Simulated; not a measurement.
# F2Nb2Co2, r2SCANh: a self-consistent calculation at fixed positions

Program: an electronic-structure code (development build), plane waves with its own PAW datasets. The cell is a known structure type with other elements put in, at an estimated volume. It was generated, and needn't be a real material.

## Input

Lengths are in Å, energies in eV and positions fractional. Keys for the starting density, mixing and convergence are left out.

```yaml
crystal:
  lattice:
    - [3.08496442, 0.0, 0.0]
    - [0.0, 3.08496442, 0.0]
    - [0.0, 0.0, 7.50772784]
  atoms:
    - { symbol: F, position: [0.0, 0.5, 0.35] }
    - { symbol: F, position: [0.5, 0.0, 0.65] }
    - { symbol: Nb, position: [0.0, 0.5, 0.669], spin: 1.0 }
    - { symbol: Nb, position: [0.5, 0.0, 0.331], spin: 1.0 }
    - { symbol: Co, position: [0.0, 0.5, 0.088], spin: 3.0 }
    - { symbol: Co, position: [0.5, 0.0, 0.912], spin: 3.0 }
kpoints:
  mp_grid: { grid: [4, 4, 1], shift: [0, 0, 0] }
magnetization:
  spin_polarized: true
scf:
  occupations: { method: fermi_dirac }
hamiltonian:
  pseudopotentials: { kind: paw }
  xc: r2scanh
basis:
  ecutwfc: 500
```

## Result

The hybrid ran on the mesh above. Its free energy and density were then corrected to a 6×6×3 mesh, by adding the change that an r2SCAN run showed between the two meshes.

- Free energy: -21001.1320 eV per cell, -3500.1887 eV per atom (its zero depends on the PAW datasets)
- Valence electrons: 74
- k-points at the start of the run: 6
- Spin: collinear
- Total spin moment of the cell: about 5.9 μB

Electrons near each atom are the smooth valence density's integral over a sphere (radii in Å: F 0.96, Nb 1.40, Co 1.39). The spheres may overlap, only waves up to 11 Å⁻¹ are summed, and the values aren't ionic charges. The spin moments are the program's own, from other spheres that don't overlap.

| Atom | Electrons | Spin moment, μB |
|---|---|---|
| F 1 | 6.93 | 0.09 |
| F 2 | 6.93 | 0.09 |
| Nb 3 | 11.47 | 0.47 |
| Nb 4 | 11.47 | 0.47 |
| Co 5 | 16.71 | 1.98 |
| Co 6 | 16.71 | 1.98 |

Long-wave Fourier components of the smooth valence density, as its integral over the cell times exp(-iG·r), in electrons:

| h k l | d, Å | Re | Im |
|---|---|---|---|
| 0 0 1 | 7.508 | 8.43 | 0.00 |
| 0 0 2 | 3.754 | 0.13 | 0.00 |
| 0 1 1 | 2.853 | 0.00 | 9.91 |
| 0 1 -1 | 2.853 | 0.00 | -9.91 |
| 1 0 1 | 2.853 | 0.00 | -9.91 |
| 1 0 -1 | 2.853 | 0.00 | 9.91 |
| 0 0 3 | 2.503 | 17.6 | 0.00 |
| 0 1 2 | 2.383 | 0.00 | 19.3 |
| 0 1 -2 | 2.383 | 0.00 | -19.3 |
| 1 0 2 | 2.383 | 0.00 | -19.3 |
| 1 0 -2 | 2.383 | 0.00 | 19.3 |
| 1 1 0 | 2.181 | -37.7 | 0.00 |
| 1 -1 0 | 2.181 | -37.7 | 0.00 |
| 1 1 1 | 2.095 | -8.05 | 0.00 |

This state isn't known to be the ground state. A hybrid can settle in a wrong state on a partly filled d or f shell, so these values are doubtful.
